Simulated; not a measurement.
# ScV2O8K3, r2SCAN: a self-consistent calculation at fixed positions

Program: an electronic-structure code (development build), plane waves with its own PAW datasets. The cell is strained, with displaced atoms. It was generated, and needn't be a real material.

## Input

Lengths are in Å, energies in eV and positions fractional. Keys for the starting density, mixing and convergence are left out.

```yaml
crystal:
  lattice:
    - [5.63370272, 0.01290301, -0.03191266]
    - [-2.80567702, 4.81992077, 0.01832602]
    - [-0.04138492, 0.00354845, 7.29096726]
  atoms:
    - { symbol: Sc, position: [0.00183805, 0.00623797, 0.49854729] }
    - { symbol: V, position: [0.66644645, 0.33018352, 0.74790925] }
    - { symbol: V, position: [0.33929443, 0.66833525, 0.25621146] }
    - { symbol: O, position: [0.66499711, 0.33207395, 0.96686698] }
    - { symbol: O, position: [0.33085216, 0.66585469, 0.03384236] }
    - { symbol: O, position: [0.34032895, 0.17052763, 0.66895429] }
    - { symbol: O, position: [0.83032268, 0.16902099, 0.66842401] }
    - { symbol: O, position: [0.83226415, 0.66297441, 0.66773043] }
    - { symbol: O, position: [0.16759617, 0.33914153, 0.33129938] }
    - { symbol: O, position: [0.16939719, 0.82714171, 0.33543111] }
    - { symbol: O, position: [0.66354754, 0.83762251, 0.33794511] }
    - { symbol: K, position: [0.66395382, 0.33146961, 0.31532584] }
    - { symbol: K, position: [0.33261526, 0.66559749, 0.68781462] }
    - { symbol: K, position: [0.998145, 0.99689434, 0.99586248] }
kpoints:
  mp_grid: { grid: [4, 4, 3], shift: [0.0, 0.5, 0.0] }
magnetization:
  spin_polarized: false
scf:
  occupations: { method: fermi_dirac }
  lower_state_search: "off"
hamiltonian:
  pseudopotentials: { kind: paw }
  xc: r2scan
basis:
  ecutwfc: 500
```

## Result

- Free energy: -17168.4589 eV per cell, -1226.3185 eV per atom (its zero depends on the PAW datasets)
- Energy extrapolated to zero smearing: -17168.4589 eV per cell
- Valence electrons: 112
- k-points at the start of the run: 24
- Spin: not polarised

Electrons near each atom are the smooth valence density's integral over a sphere (radii in Å: Sc 1.40, V 1.40, O 0.95, K 1.40). The spheres may overlap, only waves up to 11 Å⁻¹ are summed, and the values aren't ionic charges.

| Atom | Electrons |
|---|---|
| Sc 1 | 10.25 |
| V 2 | 15.53 |
| V 3 | 15.46 |
| O 4 | 5.80 |
| O 5 | 5.77 |
| O 6 | 5.83 |
| O 7 | 5.83 |
| O 8 | 5.81 |
| O 9 | 5.84 |
| O 10 | 5.81 |
| O 11 | 5.84 |
| K 12 | 7.91 |
| K 13 | 7.91 |
| K 14 | 7.81 |

Long-wave Fourier components of the smooth valence density, as its integral over the cell times exp(-iG·r), in electrons:

| h k l | d, Å | Re | Im |
|---|---|---|---|
| 0 0 1 | 7.291 | -14.6 | 0.36 |
| 1 0 0 | 4.875 | -2.97 | 0.11 |
| 1 -1 0 | 4.856 | -2.94 | 0.52 |
| 0 1 0 | 4.826 | -2.27 | -0.36 |
| 1 0 -1 | 4.070 | 10.7 | -0.21 |
| 1 -1 -1 | 4.061 | -23.0 | -0.52 |
| 1 0 1 | 4.035 | -22.7 | 0.41 |
| 0 1 1 | 4.026 | 10.5 | 0.12 |
| 0 1 -1 | 4.022 | -23.0 | -0.10 |
| 1 -1 1 | 4.022 | 11.0 | -0.57 |
| 0 0 2 | 3.645 | -19.4 | 1.32 |
| 1 0 -2 | 2.933 | 18.4 | 0.06 |
| 1 -1 -2 | 2.930 | 14.9 | -0.13 |
| 0 1 2 | 2.910 | 17.7 | 0.69 |

This state isn't known to be the ground state.
